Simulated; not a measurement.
# Ho2Ta2O8, PBE: a self-consistent calculation at fixed positions

Program: an electronic-structure code (development build), plane waves with its own PAW datasets. The cell is disordered. It was generated, and needn't be a real material.

## Input

Lengths are in Å, energies in eV and positions fractional. Keys for the starting density, mixing and convergence are left out.

```yaml
crystal:
  lattice:
    - [5.111731, 0.161958, 0.055894]
    - [1.473001, 5.392218, -0.123917]
    - [-0.481375, 0.150116, 5.538528]
  atoms:
    - { symbol: Ho, position: [0.509952, 0.621364, 0.73323] }
    - { symbol: Ho, position: [0.139856, 0.187701, 0.84106] }
    - { symbol: Ta, position: [0.994786, 0.730449, 0.041662] }
    - { symbol: Ta, position: [0.390551, 0.239287, 0.359195] }
    - { symbol: O, position: [0.918836, 0.466955, 0.499796] }
    - { symbol: O, position: [0.698371, 0.116542, 0.910828] }
    - { symbol: O, position: [0.773807, 0.255151, 0.16669] }
    - { symbol: O, position: [0.494192, 0.870966, 0.105824] }
    - { symbol: O, position: [0.648967, 0.538261, 0.294545] }
    - { symbol: O, position: [0.289389, 0.852477, 0.324375] }
    - { symbol: O, position: [0.947045, 0.142594, 0.429117] }
    - { symbol: O, position: [0.95004, 0.841078, 0.477089] }
kpoints:
  mp_grid: { grid: [4, 4, 3], shift: [0.0, 0.0, 0.5] }
magnetization:
  spin_polarized: false
scf:
  occupations: { method: fermi_dirac }
  lower_state_search: "off"
hamiltonian:
  pseudopotentials: { kind: paw }
  xc: pbe
basis:
  ecutwfc: 420
```

## Result

- Free energy: -47015.5623 eV per cell, -3917.9635 eV per atom (its zero depends on the PAW datasets)
- Energy extrapolated to zero smearing: -47014.9151 eV per cell
- Valence electrons: 116
- k-points at the start of the run: 26
- Spin: not polarised

Electrons near each atom are the smooth valence density's integral over a sphere (radii in Å: Ho 1.40, Ta 1.40, O 0.95). The spheres may overlap, only waves up to 11 Å⁻¹ are summed, and the values aren't ionic charges.

| Atom | Electrons |
|---|---|
| Ho 1 | 18.99 |
| Ho 2 | 19.08 |
| Ta 3 | 10.82 |
| Ta 4 | 10.82 |
| O 5 | 5.51 |
| O 6 | 5.53 |
| O 7 | 5.54 |
| O 8 | 5.54 |
| O 9 | 5.50 |
| O 10 | 5.51 |
| O 11 | 5.53 |
| O 12 | 5.41 |

Long-wave Fourier components of the smooth valence density, as its integral over the cell times exp(-iG·r), in electrons:

| h k l | d, Å | Re | Im |
|---|---|---|---|
| 0 0 1 | 5.546 | 3.26 | 4.14 |
| 0 1 0 | 5.345 | -0.11 | -4.46 |
| 1 0 0 | 4.876 | 0.08 | -3.02 |
| 1 1 0 | 4.281 | 6.37 | -21.0 |
| 0 1 1 | 3.855 | 8.82 | -6.28 |
| 0 1 -1 | 3.842 | 7.59 | 5.99 |
| 1 0 -1 | 3.801 | -4.83 | 0.26 |
| 1 0 1 | 3.537 | 8.76 | -2.77 |
| 1 1 -1 | 3.493 | -19.4 | 0.60 |
| 1 1 1 | 3.293 | 9.95 | 2.88 |
| 1 -1 0 | 3.169 | 16.1 | 2.29 |
| 1 -1 -1 | 2.812 | 14.2 | -15.6 |
| 0 0 2 | 2.773 | -8.31 | 17.6 |
| 1 2 0 | 2.701 | -6.89 | 16.6 |

This state isn't known to be the ground state.
